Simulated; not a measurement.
# Co4Fe8, a composed functional: a self-consistent calculation at fixed positions

Program: an electronic-structure code (development build), plane waves with its own PAW datasets. The cell is a known structure type with other elements put in, then strained and with its atoms displaced. It was generated, and needn't be a real material.

## Input

Lengths are in Å, energies in eV and positions fractional. Keys for the starting density, mixing and convergence are left out.

```yaml
crystal:
  lattice:
    - [4.753624, 0.017481, -0.01162]
    - [-2.361673, 4.127822, 0.001485]
    - [-0.01898, -0.008157, 7.84544]
  atoms:
    - { symbol: Co, position: [0.331188, 0.645064, 0.084062] }
    - { symbol: Co, position: [0.637226, 0.339984, 0.590082] }
    - { symbol: Co, position: [0.287682, 0.663678, 0.461768] }
    - { symbol: Co, position: [0.666628, 0.290913, 0.968403] }
    - { symbol: Fe, position: [0.853896, 0.696166, 0.257678] }
    - { symbol: Fe, position: [0.160887, 0.825791, 0.76081] }
    - { symbol: Fe, position: [0.341031, 0.170027, 0.250115] }
    - { symbol: Fe, position: [0.205851, 0.350124, 0.729043] }
    - { symbol: Fe, position: [0.835476, 0.154846, 0.257028] }
    - { symbol: Fe, position: [0.673895, 0.814615, 0.763783] }
    - { symbol: Fe, position: [0.944232, 0.965163, 0.0234] }
    - { symbol: Fe, position: [0.969002, 0.99267, 0.502937] }
kpoints:
  mp_grid: { grid: [4, 4, 3], shift: [0.5, 0.0, 0.5] }
magnetization:
  spin_polarized: false
scf:
  occupations: { method: fermi_dirac }
  lower_state_search: "off"
hamiltonian:
  pseudopotentials: { kind: paw }
  xc: { exchange: r2scan, correlation: pbe }
basis:
  ecutwfc: 500
```

## Result

- Free energy: -56390.1490 eV per cell, -4699.1791 eV per atom (its zero depends on the PAW datasets)
- Energy extrapolated to zero smearing: -56389.5650 eV per cell
- Valence electrons: 196
- k-points at the start of the run: 24
- Spin: not polarised

Electrons near each atom are the smooth valence density's integral over a sphere (radii in Å: Co 1.39, Fe 1.40). The spheres may overlap, only waves up to 11 Å⁻¹ are summed, and the values aren't ionic charges.

| Atom | Electrons |
|---|---|
| Co 1 | 16.34 |
| Co 2 | 16.38 |
| Co 3 | 16.33 |
| Co 4 | 16.31 |
| Fe 5 | 16.22 |
| Fe 6 | 15.89 |
| Fe 7 | 15.94 |
| Fe 8 | 15.99 |
| Fe 9 | 16.21 |
| Fe 10 | 16.03 |
| Fe 11 | 16.13 |
| Fe 12 | 16.01 |

Long-wave Fourier components of the smooth valence density, as its integral over the cell times exp(-iG·r), in electrons:

| h k l | d, Å | Re | Im |
|---|---|---|---|
| 0 0 1 | 7.845 | -0.76 | -2.26 |
| 0 1 0 | 4.136 | 11.6 | 4.30 |
| 1 0 0 | 4.135 | 10.8 | 2.50 |
| 1 -1 0 | 4.109 | 13.8 | 1.72 |
| 0 0 2 | 3.923 | -13.2 | -14.4 |
| 1 0 -1 | 3.666 | -8.87 | 14.8 |
| 0 1 -1 | 3.662 | 8.39 | 5.77 |
| 0 1 1 | 3.656 | -1.00 | -6.12 |
| 1 0 1 | 3.650 | 1.50 | 1.75 |
| 1 -1 -1 | 3.644 | -1.24 | 0.74 |
| 1 -1 1 | 3.635 | -3.37 | 2.76 |
| 1 0 -2 | 2.853 | -0.62 | -0.91 |
| 0 1 -2 | 2.849 | 1.59 | -9.33 |
| 0 1 2 | 2.843 | -10.6 | 6.99 |

This state isn't known to be the ground state.
